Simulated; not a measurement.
# P4Nb3Zr4, PBE: a self-consistent calculation at fixed positions

Program: an electronic-structure code (development build), plane waves with its own PAW datasets. The cell is a crystal's, with a point defect. It was generated, and needn't be a real material.

## Input

Lengths are in Å, energies in eV and positions fractional. Keys for the starting density, mixing and convergence are left out.

```yaml
crystal:
  lattice:
    - [7.085828, 0.020869, 0.042138]
    - [0.010821, 3.511031, 0.012564]
    - [0.051017, 0.029336, 8.217984]
  atoms:
    - { symbol: P, position: [0.237775, 0.303812, 0.624007] }
    - { symbol: P, position: [0.25539, 0.82998, 0.164589] }
    - { symbol: P, position: [0.744399, 0.308523, 0.839166] }
    - { symbol: P, position: [0.70763, 0.682485, 0.377278] }
    - { symbol: Nb, position: [0.327322, 0.688811, 0.435547] }
    - { symbol: Nb, position: [0.614938, 0.210474, 0.571808] }
    - { symbol: Nb, position: [0.859993, 0.680418, 0.084423] }
    - { symbol: Zr, position: [0.026265, 0.288612, 0.324212] }
    - { symbol: Zr, position: [0.489753, 0.722098, 0.830738] }
    - { symbol: Zr, position: [0.541028, 0.231956, 0.196614] }
    - { symbol: Zr, position: [0.9474, 0.683994, 0.672112] }
kpoints:
  mp_grid: { grid: [3, 5, 3], shift: [0.5, 0.5, 0.0] }
magnetization:
  spin_polarized: false
scf:
  occupations: { method: fermi_dirac }
  lower_state_search: "off"
hamiltonian:
  pseudopotentials: { kind: paw }
  xc: pbe
total_charge: -2
basis:
  ecutwfc: 420
```

## Result

- Free energy: -33392.3507 eV per cell, -3035.6682 eV per atom (its zero depends on the PAW datasets)
- Energy extrapolated to zero smearing: -33392.2319 eV per cell
- Valence electrons: 109
- k-points at the start of the run: 23
- Spin: not polarised

Electrons near each atom are the smooth valence density's integral over a sphere (radii in Å: P 1.39, Nb 1.40, Zr 1.40). The spheres may overlap, only waves up to 11 Å⁻¹ are summed, and the values aren't ionic charges.

| Atom | Electrons |
|---|---|
| P 1 | 5.24 |
| P 2 | 4.95 |
| P 3 | 5.31 |
| P 4 | 5.22 |
| Nb 5 | 12.11 |
| Nb 6 | 11.87 |
| Nb 7 | 11.50 |
| Zr 8 | 10.41 |
| Zr 9 | 10.36 |
| Zr 10 | 10.42 |
| Zr 11 | 10.35 |

Long-wave Fourier components of the smooth valence density, as its integral over the cell times exp(-iG·r), in electrons:

| h k l | d, Å | Re | Im |
|---|---|---|---|
| 0 0 1 | 8.217 | -14.1 | -6.44 |
| 1 0 0 | 7.085 | -8.04 | 9.77 |
| 1 0 1 | 5.399 | -3.38 | 5.08 |
| 1 0 -1 | 5.334 | 6.90 | 13.2 |
| 0 0 2 | 4.109 | -6.09 | -6.84 |
| 1 0 2 | 3.573 | 7.56 | -5.43 |
| 2 0 0 | 3.543 | 11.0 | 4.22 |
| 1 0 -2 | 3.536 | -12.7 | 4.61 |
| 0 1 0 | 3.511 | -11.1 | 6.05 |
| 2 0 1 | 3.268 | 2.15 | 8.58 |
| 2 0 -1 | 3.239 | 2.16 | 4.64 |
| 0 1 1 | 3.237 | -6.10 | 6.21 |
| 0 1 -1 | 3.220 | 8.40 | 7.34 |
| 1 1 0 | 3.153 | -0.75 | 3.87 |

This state isn't known to be the ground state.
